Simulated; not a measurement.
# NaCuZr2F11, a composed functional: a self-consistent calculation at fixed positions

Program: an electronic-structure code (development build), plane waves with its own PAW datasets. The cell is a known structure type with other elements put in, then strained and with its atoms displaced. It was generated, and needn't be a real material.

## Input

Lengths are in Å, energies in eV and positions fractional. Keys for the starting density, mixing and convergence are left out.

```yaml
crystal:
  lattice:
    - [4.549312, 3.400674, -0.003094]
    - [4.592857, -3.459399, -0.074053]
    - [3.52073, -0.095742, -6.981842]
  atoms:
    - { symbol: Na, position: [0.026608, 0.015047, 0.961444] }
    - { symbol: Cu, position: [0.026893, 0.984017, 0.482059] }
    - { symbol: Zr, position: [0.480992, 0.508939, 0.759444] }
    - { symbol: Zr, position: [0.469519, 0.506166, 0.26542] }
    - { symbol: F, position: [0.518796, 0.485842, 0.486816] }
    - { symbol: F, position: [0.335313, 0.673994, 0.972658] }
    - { symbol: F, position: [0.682378, 0.319036, 0.001674] }
    - { symbol: F, position: [0.235552, 0.244719, 0.371807] }
    - { symbol: F, position: [0.762915, 0.789468, 0.660028] }
    - { symbol: F, position: [0.258529, 0.27013, 0.912353] }
    - { symbol: F, position: [0.704277, 0.743979, 0.110189] }
    - { symbol: F, position: [0.219573, 0.816724, 0.678862] }
    - { symbol: F, position: [0.196337, 0.761524, 0.339202] }
    - { symbol: F, position: [0.759834, 0.156115, 0.330031] }
    - { symbol: F, position: [0.796225, 0.250408, 0.673491] }
kpoints:
  mp_grid: { grid: [4, 4, 3], shift: [0.0, 0.5, 0.0] }
magnetization:
  spin_polarized: false
scf:
  occupations: { method: cold, width: 0.0509 }
  lower_state_search: "off"
hamiltonian:
  pseudopotentials: { kind: paw }
  xc: { exchange: { slater: 0.48, b88: 0.52 }, correlation: lda }
basis:
  ecutwfc: 420
```

## Result

- Free energy: -25315.0198 eV per cell, -1687.6680 eV per atom (its zero depends on the PAW datasets)
- Energy extrapolated to zero smearing: -25315.0175 eV per cell
- Valence electrons: 129
- k-points at the start of the run: 24
- Spin: not polarised

Electrons near each atom are the smooth valence density's integral over a sphere (radii in Å: Na 1.40, Cu 1.40, Zr 1.40, F 0.96). The spheres may overlap, only waves up to 11 Å⁻¹ are summed, and the values aren't ionic charges.

| Atom | Electrons |
|---|---|
| Na 1 | 8.40 |
| Cu 2 | 18.97 |
| Zr 3 | 10.37 |
| Zr 4 | 10.78 |
| F 5 | 6.88 |
| F 6 | 6.76 |
| F 7 | 6.69 |
| F 8 | 6.75 |
| F 9 | 6.69 |
| F 10 | 6.77 |
| F 11 | 6.73 |
| F 12 | 6.75 |
| F 13 | 6.82 |
| F 14 | 6.69 |
| F 15 | 6.71 |

Long-wave Fourier components of the smooth valence density, as its integral over the cell times exp(-iG·r), in electrons:

| h k l | d, Å | Re | Im |
|---|---|---|---|
| 0 0 1 | 6.951 | -13.4 | 1.07 |
| 0 1 0 | 5.247 | 2.41 | 1.36 |
| 1 0 0 | 5.237 | -0.84 | -5.49 |
| 0 1 1 | 5.003 | -15.4 | -2.06 |
| 1 0 1 | 4.889 | -15.0 | 3.10 |
| 1 1 1 | 4.525 | -12.8 | -1.71 |
| 1 1 0 | 4.064 | 55.8 | -0.04 |
| 1 0 -1 | 3.714 | -11.1 | 0.07 |
| 0 1 -1 | 3.674 | -10.1 | -1.42 |
| 1 1 2 | 3.568 | 6.02 | 5.71 |
| 0 0 2 | 3.475 | 13.3 | 12.5 |
| 0 1 2 | 3.430 | 36.9 | -1.86 |
| 1 -1 0 | 3.429 | 35.8 | 0.23 |
| 1 0 2 | 3.360 | 43.9 | -0.60 |

This state isn't known to be the ground state.
